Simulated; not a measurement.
# Co2B2Y, PBE: a self-consistent calculation at fixed positions

Program: an electronic-structure code (development build), plane waves with its own PAW datasets. The cell matches entry 1511008 of the Crystallography Open Database, at 1.027 times its volume per atom.

## Input

Lengths are in Å, energies in eV and positions fractional. Keys for the starting density, mixing and convergence are left out.

```yaml
crystal:
  lattice:
    - [0.0, 3.595111, 0.0]
    - [3.595111, 0.0, 0.0]
    - [1.797555, 1.797555, -4.707042]
  atoms:
    - { symbol: Co, position: [0.75, 0.25, 0.5] }
    - { symbol: Co, position: [0.25, 0.75, 0.5] }
    - { symbol: B, position: [0.378, 0.378, 0.244] }
    - { symbol: B, position: [0.622, 0.622, 0.756] }
    - { symbol: "Y", position: [0.0, 0.0, 0.0] }
kpoints:
  mp_grid: { grid: [5, 5, 4], shift: [0.0, 0.0, 0.5] }
magnetization:
  spin_polarized: false
scf:
  occupations: { method: gaussian, width: 0.0126 }
  lower_state_search: "off"
hamiltonian:
  pseudopotentials: { kind: paw }
  xc: pbe
basis:
  ecutwfc: 420
```

## Result

- Free energy: -14415.0837 eV per cell, -2883.0167 eV per atom (its zero depends on the PAW datasets)
- Energy extrapolated to zero smearing: -14415.0837 eV per cell
- Valence electrons: 51
- k-points at the start of the run: 30
- Spin: not polarised

Electrons near each atom are the smooth valence density's integral over a sphere (radii in Å: Co 1.39, B 1.15, Y 1.40). The spheres may overlap, only waves up to 11 Å⁻¹ are summed, and the values aren't ionic charges.

| Atom | Electrons |
|---|---|
| Co 1 | 17.12 |
| Co 2 | 17.12 |
| B 3 | 2.78 |
| B 4 | 2.78 |
| Y 5 | 8.96 |

Long-wave Fourier components of the smooth valence density, as its integral over the cell times exp(-iG·r), in electrons:

| h k l | d, Å | Re | Im |
|---|---|---|---|
| 0 0 1 | 4.707 | -21.9 | 0.00 |
| 0 1 0 | 3.358 | 3.64 | 0.00 |
| 0 1 1 | 3.358 | 3.64 | 0.00 |
| 1 0 0 | 3.358 | 3.64 | 0.00 |
| 1 0 1 | 3.358 | 3.64 | 0.00 |
| 1 -1 0 | 2.542 | -16.6 | 0.00 |
| 1 1 1 | 2.542 | -16.6 | 0.00 |
| 0 1 2 | 2.364 | 4.93 | 0.00 |
| 0 1 -1 | 2.364 | 4.93 | 0.00 |
| 1 0 2 | 2.364 | 4.93 | 0.00 |
| 1 0 -1 | 2.364 | 4.93 | 0.00 |
| 0 0 2 | 2.353 | 23.7 | 0.00 |
| 1 1 0 | 2.237 | 24.4 | 0.00 |
| 1 -1 1 | 2.237 | 24.4 | 0.00 |

This state isn't known to be the ground state.
